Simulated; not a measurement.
# Mg2B8Ni6, PBE: a self-consistent calculation at fixed positions

Program: an electronic-structure code (development build), plane waves with its own PAW datasets. The cell is a known structure type with other elements put in, then strained and with its atoms displaced. It was generated, and needn't be a real material.

## Input

Lengths are in Å, energies in eV and positions fractional. Keys for the starting density, mixing and convergence are left out.

```yaml
crystal:
  lattice:
    - [2.786202, 0.048378, 0.082316]
    - [1.29462, -5.597862, 0.049738]
    - [-0.275762, 0.01412, -9.303189]
  atoms:
    - { symbol: Mg, position: [0.549116, 0.97009, 0.016106] }
    - { symbol: Mg, position: [0.466448, 0.985375, 0.505785] }
    - { symbol: B, position: [0.153344, 0.648985, 0.889415] }
    - { symbol: B, position: [0.792991, 0.329122, 0.38879] }
    - { symbol: B, position: [0.842801, 0.335885, 0.125358] }
    - { symbol: B, position: [0.211465, 0.678641, 0.618406] }
    - { symbol: B, position: [0.368645, 0.256854, 0.770415] }
    - { symbol: B, position: [0.627934, 0.761539, 0.246011] }
    - { symbol: Ni, position: [0.0188, 0.977379, 0.734005] }
    - { symbol: Ni, position: [0.957416, 0.035748, 0.232829] }
    - { symbol: B, position: [0.684704, 0.689028, 0.757525] }
    - { symbol: B, position: [0.319866, 0.29414, 0.249479] }
    - { symbol: Ni, position: [0.252908, 0.607214, 0.404107] }
    - { symbol: Ni, position: [0.738077, 0.392122, 0.892158] }
    - { symbol: Ni, position: [0.805526, 0.395645, 0.611803] }
    - { symbol: Ni, position: [0.23554, 0.559783, 0.109215] }
kpoints:
  mp_grid: { grid: [7, 3, 2], shift: [0.5, 0.5, 0.5] }
magnetization:
  spin_polarized: false
scf:
  occupations: { method: fermi_dirac }
  lower_state_search: "off"
hamiltonian:
  pseudopotentials: { kind: paw }
  xc: pbe
basis:
  ecutwfc: 420
```

## Result

- Free energy: -40132.1885 eV per cell, -2508.2618 eV per atom (its zero depends on the PAW datasets)
- Energy extrapolated to zero smearing: -40132.0835 eV per cell
- Valence electrons: 152
- k-points at the start of the run: 21
- Spin: not polarised

Electrons near each atom are the smooth valence density's integral over a sphere (radii in Å: Mg 1.40, B 1.15, Ni 1.38). The spheres may overlap, only waves up to 11 Å⁻¹ are summed, and the values aren't ionic charges.

| Atom | Electrons |
|---|---|
| Mg 1 | 9.28 |
| Mg 2 | 9.31 |
| B 3 | 3.13 |
| B 4 | 2.99 |
| B 5 | 3.50 |
| B 6 | 3.13 |
| B 7 | 3.17 |
| B 8 | 2.84 |
| Ni 9 | 18.32 |
| Ni 10 | 18.60 |
| B 11 | 3.31 |
| B 12 | 3.48 |
| Ni 13 | 18.27 |
| Ni 14 | 18.70 |
| Ni 15 | 18.28 |
| Ni 16 | 18.65 |

Long-wave Fourier components of the smooth valence density, as its integral over the cell times exp(-iG·r), in electrons:

| h k l | d, Å | Re | Im |
|---|---|---|---|
| 0 0 1 | 9.291 | -0.04 | 0.55 |
| 0 1 0 | 5.620 | -10.6 | -3.09 |
| 0 1 -1 | 4.818 | -13.0 | -3.71 |
| 0 1 1 | 4.799 | 9.72 | -4.22 |
| 0 0 2 | 4.646 | -7.22 | -9.25 |
| 0 1 -2 | 3.588 | -21.2 | 9.72 |
| 0 1 2 | 3.572 | -26.2 | -1.03 |
| 0 0 3 | 3.097 | -4.03 | -2.61 |
| 0 2 0 | 2.810 | 49.6 | 5.64 |
| 1 0 0 | 2.722 | 15.9 | 1.78 |
| 0 1 -3 | 2.718 | -25.4 | 0.72 |
| 0 1 3 | 2.707 | 29.8 | 3.23 |
| 0 2 -1 | 2.693 | 37.7 | 7.04 |
| 0 2 1 | 2.686 | -29.0 | 0.75 |

This state isn't known to be the ground state.
